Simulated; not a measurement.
# Li3Hg3, PBE: a self-consistent calculation at fixed positions

Program: an electronic-structure code (development build), plane waves with its own PAW datasets. The cell is a known structure type with other elements put in, at an estimated volume. It was generated, and needn't be a real material.

## Input

Lengths are in Å, energies in eV and positions fractional. Keys for the starting density, mixing and convergence are left out.

```yaml
crystal:
  lattice:
    - [5.210433, 0.0, 0.0]
    - [0.0, 3.20487, 0.0]
    - [-1.953096, 0.0, 7.552063]
  atoms:
    - { symbol: Li, position: [0.263, 0.5, 0.336] }
    - { symbol: Li, position: [0.737, 0.5, 0.664] }
    - { symbol: Hg, position: [0.234, 0.0, 0.66] }
    - { symbol: Hg, position: [0.766, 0.0, 0.34] }
    - { symbol: Li, position: [0.5, 0.5, 0.0] }
    - { symbol: Hg, position: [0.0, 0.0, 0.0] }
kpoints:
  mp_grid: { grid: [4, 6, 3], shift: [0.0, 0.0, 0.0] }
magnetization:
  spin_polarized: false
scf:
  occupations: { method: fermi_dirac, width: 0.0201 }
  lower_state_search: "off"
hamiltonian:
  pseudopotentials: { kind: paw }
  xc: pbe
basis:
  ecutwfc: 420
```

## Result

- Free energy: -42056.4621 eV per cell, -7009.4104 eV per atom (its zero depends on the PAW datasets)
- Energy extrapolated to zero smearing: -42056.4612 eV per cell
- Valence electrons: 69
- k-points at the start of the run: 28
- Spin: not polarised

Electrons near each atom are the smooth valence density's integral over a sphere (radii in Å: Li 1.40, Hg 1.40). The spheres may overlap, only waves up to 11 Å⁻¹ are summed, and the values aren't ionic charges.

| Atom | Electrons |
|---|---|
| Li 1 | 2.53 |
| Li 2 | 2.53 |
| Hg 3 | 18.55 |
| Hg 4 | 18.55 |
| Li 5 | 2.51 |
| Hg 6 | 18.54 |

Long-wave Fourier components of the smooth valence density, as its integral over the cell times exp(-iG·r), in electrons:

| h k l | d, Å | Re | Im |
|---|---|---|---|
| 0 0 1 | 7.552 | -1.39 | 0.00 |
| 1 0 0 | 5.045 | 17.3 | 0.00 |
| 1 0 -1 | 4.784 | -11.1 | 0.00 |
| 1 0 1 | 3.780 | 32.4 | 0.00 |
| 0 0 2 | 3.776 | 2.29 | 0.00 |
| 1 0 -2 | 3.468 | 32.6 | 0.00 |
| 0 1 0 | 3.205 | 33.9 | 0.00 |
| 0 1 1 | 2.950 | -0.83 | 0.00 |
| 0 1 -1 | 2.950 | -0.83 | 0.00 |
| 1 0 2 | 2.714 | -8.61 | 0.00 |
| 1 1 0 | 2.705 | 15.6 | 0.00 |
| 1 -1 0 | 2.705 | 15.6 | 0.00 |
| 1 1 -1 | 2.663 | -10.1 | 0.00 |
| 1 -1 -1 | 2.663 | -10.1 | 0.00 |

This state isn't known to be the ground state.
